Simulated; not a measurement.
# As6Zn6Pr2, PBE: a self-consistent calculation at fixed positions

Program: an electronic-structure code (development build), plane waves with its own PAW datasets. The cell is a slab in vacuum. It was generated, and needn't be a real material.

## Input

Lengths are in Å, energies in eV and positions fractional. Keys for the starting density, mixing and convergence are left out.

```yaml
crystal:
  lattice:
    - [20.988047, 0.0, 0.0]
    - [0.002466, 4.253193, 0.0]
    - [0.0, 0.0, 16.500107]
  atoms:
    - { symbol: As, position: [0.580814, 0.555789, 0.11569] }
    - { symbol: As, position: [0.088867, 0.087894, 0.182702] }
    - { symbol: As, position: [0.916545, 0.58056, 0.107272] }
    - { symbol: As, position: [0.408612, 0.058659, 0.176697] }
    - { symbol: Zn, position: [0.132203, 0.553939, 0.108175] }
    - { symbol: Zn, position: [0.622597, 0.052608, 0.176635] }
    - { symbol: Zn, position: [0.373417, 0.578654, 0.110471] }
    - { symbol: Zn, position: [0.86459, 0.074334, 0.187183] }
    - { symbol: Zn, position: [0.745074, 0.579067, 0.125008] }
    - { symbol: Zn, position: [0.247944, 0.057952, 0.178605] }
    - { symbol: As, position: [0.247333, 0.618918, 0.118986] }
    - { symbol: As, position: [0.747, 0.09773, 0.194834] }
    - { symbol: Pr, position: [0.998252, 0.068288, 0.033961] }
    - { symbol: Pr, position: [0.493481, 0.070553, 0.035854] }
kpoints:
  mp_grid: { grid: [1, 4, 1], shift: [0.5, 0.0, 0.0] }
magnetization:
  spin_polarized: false
scf:
  occupations: { method: fermi_dirac }
  lower_state_search: "off"
hamiltonian:
  pseudopotentials: { kind: paw }
  xc: pbe
basis:
  ecutwfc: 420
```

## Result

- Free energy: -62915.5862 eV per cell, -4493.9704 eV per atom (its zero depends on the PAW datasets)
- Energy extrapolated to zero smearing: -62914.9859 eV per cell
- Valence electrons: 188
- k-points at the start of the run: 3
- Spin: not polarised

Electrons near each atom are the smooth valence density's integral over a sphere (radii in Å: As 1.40, Zn 1.40, Pr 1.40). The spheres may overlap, only waves up to 11 Å⁻¹ are summed, and the values aren't ionic charges.

| Atom | Electrons |
|---|---|
| As 1 | 14.00 |
| As 2 | 13.80 |
| As 3 | 13.93 |
| As 4 | 13.93 |
| Zn 5 | 11.13 |
| Zn 6 | 11.06 |
| Zn 7 | 11.16 |
| Zn 8 | 10.96 |
| Zn 9 | 11.08 |
| Zn 10 | 11.28 |
| As 11 | 14.27 |
| As 12 | 14.09 |
| Pr 13 | 10.38 |
| Pr 14 | 10.38 |

Long-wave Fourier components of the smooth valence density, as its integral over the cell times exp(-iG·r), in electrons:

| h k l | d, Å | Re | Im |
|---|---|---|---|
| 1 0 0 | 20.988 | -1.23 | -1.74 |
| 0 0 1 | 16.500 | 117 | -131 |
| 1 0 1 | 12.972 | 0.11 | -3.40 |
| 1 0 -1 | 12.972 | -2.13 | -6.02 |
| 2 0 0 | 10.494 | -3.74 | -0.41 |
| 2 0 1 | 8.855 | 7.56 | 17.9 |
| 2 0 -1 | 8.855 | 10.2 | -17.1 |
| 0 0 2 | 8.250 | -19.9 | -142 |
| 1 0 2 | 7.678 | -4.01 | -4.35 |
| 1 0 -2 | 7.678 | 5.14 | -9.69 |
| 3 0 0 | 6.996 | -1.76 | -0.64 |
| 2 0 2 | 6.486 | 29.1 | 13.7 |
| 2 0 -2 | 6.486 | 31.7 | -9.51 |
| 3 0 1 | 6.441 | -5.52 | 7.59 |

This state isn't known to be the ground state.
